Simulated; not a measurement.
# Sb2Cd2Br2S4, r2SCAN: a self-consistent calculation at fixed positions

Program: an electronic-structure code (development build), plane waves with its own PAW datasets. The cell is strained, with displaced atoms. It was generated, and needn't be a real material.

## Input

Lengths are in Å, energies in eV and positions fractional. Keys for the starting density, mixing and convergence are left out.

```yaml
crystal:
  lattice:
    - [0.015494, 3.899368, -0.011552]
    - [6.652804, -1.924186, 0.072583]
    - [0.092938, 0.029123, -10.058813]
  atoms:
    - { symbol: Sb, position: [0.312712, 0.593053, 0.329396] }
    - { symbol: Sb, position: [0.758303, 0.462109, 0.685465] }
    - { symbol: Cd, position: [0.963515, 0.969703, 0.97858] }
    - { symbol: Cd, position: [0.008447, 0.999282, 0.481781] }
    - { symbol: Br, position: [0.335858, 0.788607, 0.919374] }
    - { symbol: Br, position: [0.54086, 0.256, 0.089581] }
    - { symbol: S, position: [0.393555, 0.698967, 0.533631] }
    - { symbol: S, position: [0.698994, 0.318, 0.431581] }
    - { symbol: S, position: [0.947666, 0.866934, 0.265818] }
    - { symbol: S, position: [0.142651, 0.176461, 0.753319] }
kpoints:
  mp_grid: { grid: [5, 3, 2], shift: [0.5, 0.0, 0.5] }
magnetization:
  spin_polarized: false
scf:
  occupations: { method: gaussian, width: 0.0105 }
  lower_state_search: "off"
hamiltonian:
  pseudopotentials: { kind: paw }
  xc: r2scan
basis:
  ecutwfc: 500
```

## Result

- Free energy: -38746.8842 eV per cell, -3874.6884 eV per atom (its zero depends on the PAW datasets)
- Energy extrapolated to zero smearing: -38746.8842 eV per cell
- Valence electrons: 108
- k-points at the start of the run: 15
- Spin: not polarised

Electrons near each atom are the smooth valence density's integral over a sphere (radii in Å: Sb 1.40, Cd 1.40, Br 1.40, S 1.32). The spheres may overlap, only waves up to 11 Å⁻¹ are summed, and the values aren't ionic charges.

| Atom | Electrons |
|---|---|
| Sb 1 | 13.11 |
| Sb 2 | 12.74 |
| Cd 3 | 18.87 |
| Cd 4 | 18.64 |
| Br 5 | 6.37 |
| Br 6 | 6.07 |
| S 7 | 5.56 |
| S 8 | 5.21 |
| S 9 | 5.32 |
| S 10 | 5.17 |

Long-wave Fourier components of the smooth valence density, as the integral over the cell of the density times exp(-iG·r), in electrons:

| h k l | d, Å | Re | Im |
|---|---|---|---|
| 0 0 1 | 10.059 | -12.1 | -0.60 |
| 0 1 0 | 6.661 | 15.5 | 6.68 |
| 0 1 -1 | 5.556 | 5.41 | 1.50 |
| 0 1 1 | 5.551 | 20.9 | -1.37 |
| 0 0 2 | 5.030 | 21.3 | 12.0 |
| 0 1 -2 | 4.015 | 47.4 | -5.17 |
| 0 1 2 | 4.012 | 24.7 | 12.0 |
| 1 0 0 | 3.750 | 22.3 | 0.42 |
| 1 -1 0 | 3.734 | 23.5 | -2.80 |
| 1 0 1 | 3.520 | -10.5 | 5.42 |
| 1 -1 1 | 3.508 | 11.9 | -3.33 |
| 1 0 -1 | 3.508 | 9.81 | -2.33 |
| 1 -1 -1 | 3.494 | -9.45 | -1.59 |
| 0 0 3 | 3.353 | 15.2 | -3.01 |

This state isn't known to be the ground state.
